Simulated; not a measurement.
# Sr2H2I2, r2SCAN: a self-consistent calculation at fixed positions

Program: an electronic-structure code (development build), plane waves with its own PAW datasets. The cell matches entry 9009184 of the Crystallography Open Database, at 1.037 times its volume per atom.

## Input

Lengths are in Å, energies in eV and positions fractional. Keys for the starting density, mixing and convergence are left out.

```yaml
crystal:
  lattice:
    - [4.424187, 0.0, 0.0]
    - [0.0, 4.424187, 0.0]
    - [0.0, 0.0, 8.552821]
  atoms:
    - { symbol: Sr, position: [0.0, 0.5, 0.2] }
    - { symbol: Sr, position: [0.5, 0.0, 0.8] }
    - { symbol: H, position: [0.0, 0.0, 0.0] }
    - { symbol: H, position: [0.5, 0.5, 0.0] }
    - { symbol: I, position: [0.0, 0.5, 0.7] }
    - { symbol: I, position: [0.5, 0.0, 0.3] }
kpoints:
  mp_grid: { grid: [4, 4, 2], shift: [0.0, 0.0, 0.5] }
magnetization:
  spin_polarized: false
scf:
  occupations: { method: cold, width: 0.1631 }
  lower_state_search: "off"
hamiltonian:
  pseudopotentials: { kind: paw }
  xc: r2scan
basis:
  ecutwfc: 500
```

## Result

- Free energy: -22205.2713 eV per cell, -3700.8785 eV per atom (its zero depends on the PAW datasets)
- Energy extrapolated to zero smearing: -22205.2713 eV per cell
- Valence electrons: 56
- k-points at the start of the run: 6
- Spin: not polarised

Electrons near each atom are the smooth valence density's integral over a sphere (radii in Å: Sr 1.40, H 0.66, I 1.40). The spheres may overlap, only waves up to 11 Å⁻¹ are summed, and the values aren't ionic charges.

| Atom | Electrons |
|---|---|
| Sr 1 | 7.96 |
| Sr 2 | 7.96 |
| H 3 | 0.61 |
| H 4 | 0.61 |
| I 5 | 15.20 |
| I 6 | 15.20 |

Long-wave Fourier components of the smooth valence density, as its integral over the cell times exp(-iG·r), in electrons:

| h k l | d, Å | Re | Im |
|---|---|---|---|
| 0 0 1 | 8.553 | -2.21 | 0.00 |
| 0 0 2 | 4.276 | -29.1 | 0.00 |
| 0 1 1 | 3.930 | 0.00 | -12.2 |
| 0 1 -1 | 3.930 | 0.00 | 12.2 |
| 1 0 1 | 3.930 | 0.00 | 12.2 |
| 1 0 -1 | 3.930 | 0.00 | -12.2 |
| 1 1 0 | 3.128 | -28.9 | 0.00 |
| 1 -1 0 | 3.128 | -28.9 | 0.00 |
| 0 1 2 | 3.075 | 0.00 | 17.8 |
| 0 1 -2 | 3.075 | 0.00 | -17.8 |
| 1 0 2 | 3.075 | 0.00 | -17.8 |
| 1 0 -2 | 3.075 | 0.00 | 17.8 |
| 1 1 1 | 2.938 | 4.97 | 0.00 |
| 1 1 -1 | 2.938 | 4.97 | 0.00 |

This state isn't known to be the ground state.
